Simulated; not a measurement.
# TmAs, PBE: a self-consistent calculation at fixed positions

Program: an electronic-structure code (development build), plane waves with its own PAW datasets. The cell matches entry 9008750 of the Crystallography Open Database, at 0.974 times its volume per atom.

## Input

Lengths are in Å, energies in eV and positions fractional. Keys for the starting density, mixing and convergence are left out.

```yaml
crystal:
  lattice:
    - [0.0, 2.830612, 2.830612]
    - [2.830612, 0.0, 2.830612]
    - [2.830612, 2.830612, 0.0]
  atoms:
    - { symbol: Tm, position: [0.0, 0.0, 0.0] }
    - { symbol: As, position: [0.5, 0.5, 0.5] }
kpoints:
  mp_grid: { grid: [6, 6, 6], shift: [0.0, 0.0, 0.0] }
magnetization:
  spin_polarized: false
scf:
  occupations: { method: fermi_dirac }
  lower_state_search: "off"
hamiltonian:
  pseudopotentials: { kind: paw }
  xc: pbe
basis:
  ecutwfc: 420
```

## Result

- Free energy: -17769.9156 eV per cell, -8884.9578 eV per atom (its zero depends on the PAW datasets)
- Energy extrapolated to zero smearing: -17769.7366 eV per cell
- Valence electrons: 38
- k-points at the start of the run: 16
- Spin: not polarised

Electrons near each atom are the smooth valence density's integral over a sphere (radii in Å: Tm 1.40, As 1.40). The spheres may overlap, only waves up to 11 Å⁻¹ are summed, and the values aren't ionic charges.

| Atom | Electrons |
|---|---|
| Tm 1 | 20.84 |
| As 2 | 14.23 |

Long-wave Fourier components of the smooth valence density, as its integral over the cell times exp(-iG·r), in electrons:

| h k l | d, Å | Re | Im |
|---|---|---|---|
| 0 1 0 | 3.268 | 5.81 | 0.00 |
| 1 0 0 | 3.268 | 5.81 | 0.00 |
| 0 0 1 | 3.268 | 5.81 | 0.00 |
| 1 1 1 | 3.268 | 5.81 | 0.00 |
| 0 1 1 | 2.831 | 24.9 | 0.00 |
| 1 0 1 | 2.831 | 24.9 | 0.00 |
| 1 1 0 | 2.831 | 24.9 | 0.00 |
| 1 -1 0 | 2.002 | 18.7 | 0.00 |
| 0 1 -1 | 2.002 | 18.7 | 0.00 |
| 1 0 -1 | 2.002 | 18.7 | 0.00 |
| 1 1 2 | 2.002 | 18.7 | 0.00 |
| 1 2 1 | 2.002 | 18.7 | 0.00 |
| 2 1 1 | 2.002 | 18.7 | 0.00 |
| 1 -1 1 | 1.707 | 3.80 | 0.00 |

This state isn't known to be the ground state.
